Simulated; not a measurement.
# PtAlF5, PBE with spin-orbit coupling: a self-consistent calculation at fixed positions

Program: an electronic-structure code (development build), plane waves with its own PAW datasets. The cell is a known structure type with other elements put in, at an estimated volume. It was generated, and needn't be a real material.

## Input

Lengths are in Å, energies in eV and positions fractional. Keys for the starting density, mixing and convergence are left out.

```yaml
crystal:
  lattice:
    - [0.0, 0.0, 3.652968]
    - [3.814237, -3.184821, 1.826484]
    - [3.814237, 3.184821, -1.826484]
  atoms:
    - { symbol: Pt, position: [0.0, 0.0, 0.0] }
    - { symbol: Al, position: [0.0, 0.5, 0.5] }
    - { symbol: F, position: [0.0, 0.742, 0.742] }
    - { symbol: F, position: [0.0, 0.258, 0.258] }
    - { symbol: F, position: [0.5, 0.5, 0.5] }
    - { symbol: F, position: [0.709, 0.791, 0.209] }
    - { symbol: F, position: [0.291, 0.209, 0.791] }
kpoints:
  mp_grid: { grid: [6, 4, 4], shift: [0.5, 0.5, 0.5] }
magnetization:
  noncollinear: true
  spin_orbit: true
scf:
  occupations: { method: fermi_dirac, width: 0.0141 }
hamiltonian:
  pseudopotentials: { kind: paw_fr }
  xc: pbe
basis:
  ecutwfc: 420
```

## Result

- Free energy: -17138.2973 eV per cell, -2448.3282 eV per atom (its zero depends on the PAW datasets)
- Energy extrapolated to zero smearing: -17138.2969 eV per cell
- Valence electrons: 56
- k-points at the start of the run: 30
- Spin: spinor wavefunctions, with every site's spin moment under 0.01 μB

Electrons near each atom are the smooth valence density's integral over a sphere (radii in Å: Pt 1.40, Al 1.40, F 0.96). The spheres may overlap, only waves up to 11 Å⁻¹ are summed, and the values aren't ionic charges.

| Atom | Electrons |
|---|---|
| Pt 1 | 16.87 |
| Al 2 | 4.04 |
| F 3 | 6.79 |
| F 4 | 6.79 |
| F 5 | 6.81 |
| F 6 | 6.74 |
| F 7 | 6.74 |

Long-wave Fourier components of the smooth valence density, as its integral over the cell times exp(-iG·r), in electrons:

| h k l | d, Å | Re | Im |
|---|---|---|---|
| 0 0 1 | 4.889 | 9.32 | 0.00 |
| 0 1 0 | 4.889 | 9.32 | 0.00 |
| 0 1 1 | 3.814 | 19.7 | 0.00 |
| 1 0 -1 | 3.295 | 4.88 | 0.00 |
| 1 1 0 | 3.295 | 4.88 | 0.00 |
| 0 1 -1 | 3.185 | 18.7 | 0.00 |
| 1 1 -1 | 3.169 | 14.4 | 0.00 |
| 1 0 0 | 3.169 | 14.4 | 0.00 |
| 0 0 2 | 2.445 | -4.31 | 0.00 |
| 0 2 0 | 2.445 | -4.31 | 0.00 |
| 1 0 -2 | 2.437 | -7.92 | 0.00 |
| 1 1 1 | 2.437 | -7.92 | 0.00 |
| 1 2 0 | 2.437 | -7.92 | 0.00 |
| 1 -1 -1 | 2.437 | -7.92 | 0.00 |

A later search on this cell and these settings reached a state 8.9 meV per atom lower, so the state above isn't the ground state.
